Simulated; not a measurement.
# TbCo2B2, PBE: a self-consistent calculation at fixed positions

Program: an electronic-structure code (development build), plane waves with its own PAW datasets. The cell is a known structure type with other elements put in, then strained and with its atoms displaced. It was generated, and needn't be a real material.

## Input

Lengths are in Å, energies in eV and positions fractional. Keys for the starting density, mixing and convergence are left out.

```yaml
crystal:
  lattice:
    - [-0.026275, 3.520642, 0.024907]
    - [3.504438, -0.026275, -0.050033]
    - [1.80826, 1.712746, -4.952397]
  atoms:
    - { symbol: Tb, position: [0.995935, 0.019252, 0.992467] }
    - { symbol: Co, position: [0.748877, 0.239366, 0.519361] }
    - { symbol: Co, position: [0.237383, 0.730919, 0.50918] }
    - { symbol: B, position: [0.374084, 0.380377, 0.258566] }
    - { symbol: B, position: [0.613556, 0.626511, 0.751777] }
kpoints:
  mp_grid: { grid: [5, 6, 4], shift: [0.0, 0.5, 0.0] }
magnetization:
  spin_polarized: true
scf:
  occupations: { method: fermi_dirac, width: 0.054 }
hamiltonian:
  pseudopotentials: { kind: paw }
  xc: pbe
basis:
  ecutwfc: 420
```

## Result

- Free energy: -20509.8879 eV per cell, -4101.9776 eV per atom (its zero depends on the PAW datasets)
- Energy extrapolated to zero smearing: -20509.8528 eV per cell
- Valence electrons: 59
- k-points at the start of the run: 60
- Spin: collinear
- Total spin moment of the cell: about 6.1 μB

Electrons near each atom are the smooth valence density's integral over a sphere (radii in Å: Tb 1.40, Co 1.39, B 1.15). The spheres may overlap, only waves up to 11 Å⁻¹ are summed, and the values aren't ionic charges. The spin moments are the program's own, from other spheres that don't overlap.

| Atom | Electrons | Spin moment, μB |
|---|---|---|
| Tb 1 | 16.82 | 5.94 |
| Co 2 | 17.22 | 0.05 |
| Co 3 | 17.21 | 0.05 |
| B 4 | 2.74 | -0.01 |
| B 5 | 2.85 | -0.01 |

Long-wave Fourier components of the smooth valence density, as its integral over the cell times exp(-iG·r), in electrons:

| h k l | d, Å | Re | Im |
|---|---|---|---|
| 0 0 1 | 4.938 | -14.8 | 3.45 |
| 0 1 1 | 3.331 | 11.8 | -0.81 |
| 1 0 0 | 3.330 | 11.0 | 0.28 |
| 1 0 1 | 3.301 | 8.42 | 0.97 |
| 0 1 0 | 3.273 | 9.27 | -1.50 |
| 1 -1 0 | 2.502 | -11.0 | 2.70 |
| 0 0 2 | 2.469 | 29.6 | -2.97 |
| 1 1 1 | 2.465 | -10.8 | -1.54 |
| 0 1 2 | 2.433 | 8.86 | -0.21 |
| 1 0 -1 | 2.421 | 10.6 | -0.12 |
| 1 0 2 | 2.388 | 12.7 | 0.78 |
| 0 1 -1 | 2.366 | 10.2 | -1.55 |
| 1 -1 -1 | 2.259 | 29.8 | 1.68 |
| 1 1 2 | 2.215 | 29.0 | -0.87 |

This state isn't known to be the ground state. An open f shell has many self-consistent states, and a run often ends in a higher one.
